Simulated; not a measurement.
# Ag2Hg2As2S6, r2SCAN: a self-consistent calculation at fixed positions

Program: an electronic-structure code (development build), plane waves with its own PAW datasets. The cell matches entry 9000870 of the Crystallography Open Database, at 1.035 times its volume per atom.

## Input

Lengths are in Å, energies in eV and positions fractional. Keys for the starting density, mixing and convergence are left out.

```yaml
crystal:
  lattice:
    - [-7.820913, 0.0, 0.0]
    - [-1.428369, -5.707385, 3.040941]
    - [-1.428369, 5.707385, 3.040941]
  atoms:
    - { symbol: Ag, position: [0.75, 0.9779, 0.0221] }
    - { symbol: Ag, position: [0.25, 0.0221, 0.9779] }
    - { symbol: Hg, position: [0.2109, 0.7083, 0.3415] }
    - { symbol: Hg, position: [0.7109, 0.3415, 0.7083] }
    - { symbol: As, position: [0.7126, 0.6672, 0.3718] }
    - { symbol: As, position: [0.2126, 0.3718, 0.6672] }
    - { symbol: S, position: [0.5786, 0.4229, 0.4407] }
    - { symbol: S, position: [0.0786, 0.4407, 0.4229] }
    - { symbol: S, position: [0.0172, 0.1856, 0.7538] }
    - { symbol: S, position: [0.5172, 0.7538, 0.1856] }
    - { symbol: S, position: [0.5631, 0.0225, 0.7669] }
    - { symbol: S, position: [0.0631, 0.7669, 0.0225] }
kpoints:
  mp_grid: { grid: [3, 4, 4], shift: [0.5, 0.0, 0.0] }
magnetization:
  spin_polarized: false
scf:
  occupations: { method: fermi_dirac }
  lower_state_search: "off"
hamiltonian:
  pseudopotentials: { kind: paw }
  xc: r2scan
total_charge: 1
basis:
  ecutwfc: 500
```

## Result

- Free energy: -58037.5839 eV per cell, -4836.4653 eV per atom (its zero depends on the PAW datasets)
- Energy extrapolated to zero smearing: -58037.4838 eV per cell
- Valence electrons: 143
- k-points at the start of the run: 17
- Spin: not polarised

Electrons near each atom are the smooth valence density's integral over a sphere (radii in Å: Ag 1.40, Hg 1.40, As 1.40, S 1.32). The spheres may overlap, only waves up to 11 Å⁻¹ are summed, and the values aren't ionic charges.

| Atom | Electrons |
|---|---|
| Ag 1 | 17.91 |
| Ag 2 | 17.91 |
| Hg 3 | 18.52 |
| Hg 4 | 18.52 |
| As 5 | 14.02 |
| As 6 | 14.02 |
| S 7 | 5.30 |
| S 8 | 5.30 |
| S 9 | 5.26 |
| S 10 | 5.26 |
| S 11 | 5.30 |
| S 12 | 5.30 |

Long-wave Fourier components of the smooth valence density, as its integral over the cell times exp(-iG·r), in electrons:

| h k l | d, Å | Re | Im |
|---|---|---|---|
| 0 1 -1 | 5.707 | 2.23 | 0.00 |
| 0 0 1 | 5.367 | 2.38 | 4.49 |
| 0 1 0 | 5.367 | 2.38 | 4.49 |
| 1 0 1 | 5.352 | -4.86 | 1.60 |
| 1 1 0 | 5.352 | 4.86 | -1.60 |
| 1 1 -1 | 4.443 | -6.40 | 3.00 |
| 1 -1 1 | 4.443 | 6.40 | -3.00 |
| 1 0 -1 | 3.666 | 6.18 | 0.41 |
| 1 -1 0 | 3.666 | -6.18 | -0.41 |
| 2 0 1 | 3.651 | -4.28 | 11.2 |
| 2 1 0 | 3.651 | -4.28 | 11.2 |
| 2 0 0 | 3.539 | -57.5 | -34.6 |
| 0 1 -2 | 3.226 | 56.4 | 11.9 |
| 0 2 -1 | 3.226 | 56.4 | -11.9 |

This state isn't known to be the ground state.
